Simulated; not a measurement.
# Sn4Ga2Nb10, PBE: a self-consistent calculation at fixed positions

Program: an electronic-structure code (development build), plane waves with its own PAW datasets. The cell is strained, with displaced atoms. It was generated, and needn't be a real material.

## Input

Lengths are in Å, energies in eV and positions fractional. Keys for the starting density, mixing and convergence are left out.

```yaml
crystal:
  lattice:
    - [-0.014553, -0.077409, 5.036515]
    - [5.203077, -5.366509, 2.582522]
    - [5.140893, 5.289772, -2.612281]
  atoms:
    - { symbol: Sn, position: [0.668234, 0.497364, 0.831895] }
    - { symbol: Sn, position: [0.201117, 0.154567, 0.500932] }
    - { symbol: Sn, position: [0.324395, 0.50282, 0.16173] }
    - { symbol: Sn, position: [0.83253, 0.827871, 0.488764] }
    - { symbol: Ga, position: [0.255889, 0.997743, 0.990705] }
    - { symbol: Ga, position: [0.764647, 0.983196, 0.00476] }
    - { symbol: Nb, position: [0.752648, 0.48691, 0.503703] }
    - { symbol: Nb, position: [0.242284, 0.511425, 0.511941] }
    - { symbol: Nb, position: [0.207666, 0.844608, 0.280745] }
    - { symbol: Nb, position: [0.070402, 0.7161, 0.852874] }
    - { symbol: Nb, position: [0.763601, 0.156356, 0.698783] }
    - { symbol: Nb, position: [0.916257, 0.303177, 0.153133] }
    - { symbol: Nb, position: [0.272895, 0.292513, 0.850905] }
    - { symbol: Nb, position: [0.448947, 0.834313, 0.710089] }
    - { symbol: Nb, position: [0.729665, 0.719907, 0.138216] }
    - { symbol: Nb, position: [0.578248, 0.126395, 0.281397] }
kpoints:
  mp_grid: { grid: [4, 3, 3], shift: [0.5, 0.0, 0.0] }
magnetization:
  spin_polarized: false
scf:
  occupations: { method: fermi_dirac }
  lower_state_search: "off"
hamiltonian:
  pseudopotentials: { kind: paw }
  xc: pbe
basis:
  ecutwfc: 420
```

## Result

- Free energy: -77187.3546 eV per cell, -4824.2097 eV per atom (its zero depends on the PAW datasets)
- Energy extrapolated to zero smearing: -77187.1945 eV per cell
- Valence electrons: 212
- k-points at the start of the run: 18
- Spin: not polarised

Electrons near each atom are the smooth valence density's integral over a sphere (radii in Å: Sn 1.40, Ga 1.40, Nb 1.40). The spheres may overlap, only waves up to 11 Å⁻¹ are summed, and the values aren't ionic charges.

| Atom | Electrons |
|---|---|
| Sn 1 | 12.85 |
| Sn 2 | 12.72 |
| Sn 3 | 12.75 |
| Sn 4 | 12.79 |
| Ga 5 | 12.70 |
| Ga 6 | 12.81 |
| Nb 7 | 11.67 |
| Nb 8 | 11.74 |
| Nb 9 | 11.53 |
| Nb 10 | 11.50 |
| Nb 11 | 11.41 |
| Nb 12 | 11.33 |
| Nb 13 | 11.41 |
| Nb 14 | 11.48 |
| Nb 15 | 11.58 |
| Nb 16 | 11.44 |

Long-wave Fourier components of the smooth valence density, as its integral over the cell times exp(-iG·r), in electrons:

| h k l | d, Å | Re | Im |
|---|---|---|---|
| 0 1 0 | 7.449 | 4.29 | 4.35 |
| 0 0 1 | 7.340 | 5.66 | 0.65 |
| 0 1 -1 | 5.287 | 6.55 | 5.61 |
| 0 1 1 | 5.171 | 9.55 | -0.91 |
| 1 1 -1 | 4.600 | -3.22 | -0.66 |
| 1 0 -1 | 4.538 | 0.56 | 3.02 |
| 1 1 0 | 4.516 | -2.56 | 3.04 |
| 1 0 0 | 4.493 | -0.17 | 1.37 |
| 0 2 0 | 3.725 | 7.05 | 3.47 |
| 0 0 2 | 3.670 | 8.05 | -2.96 |
| 1 2 -1 | 3.493 | 6.67 | -3.95 |
| 1 1 -2 | 3.480 | -13.1 | 1.19 |
| 1 2 0 | 3.439 | -14.7 | 2.78 |
| 1 0 -2 | 3.436 | 6.61 | -3.12 |

This state isn't known to be the ground state.
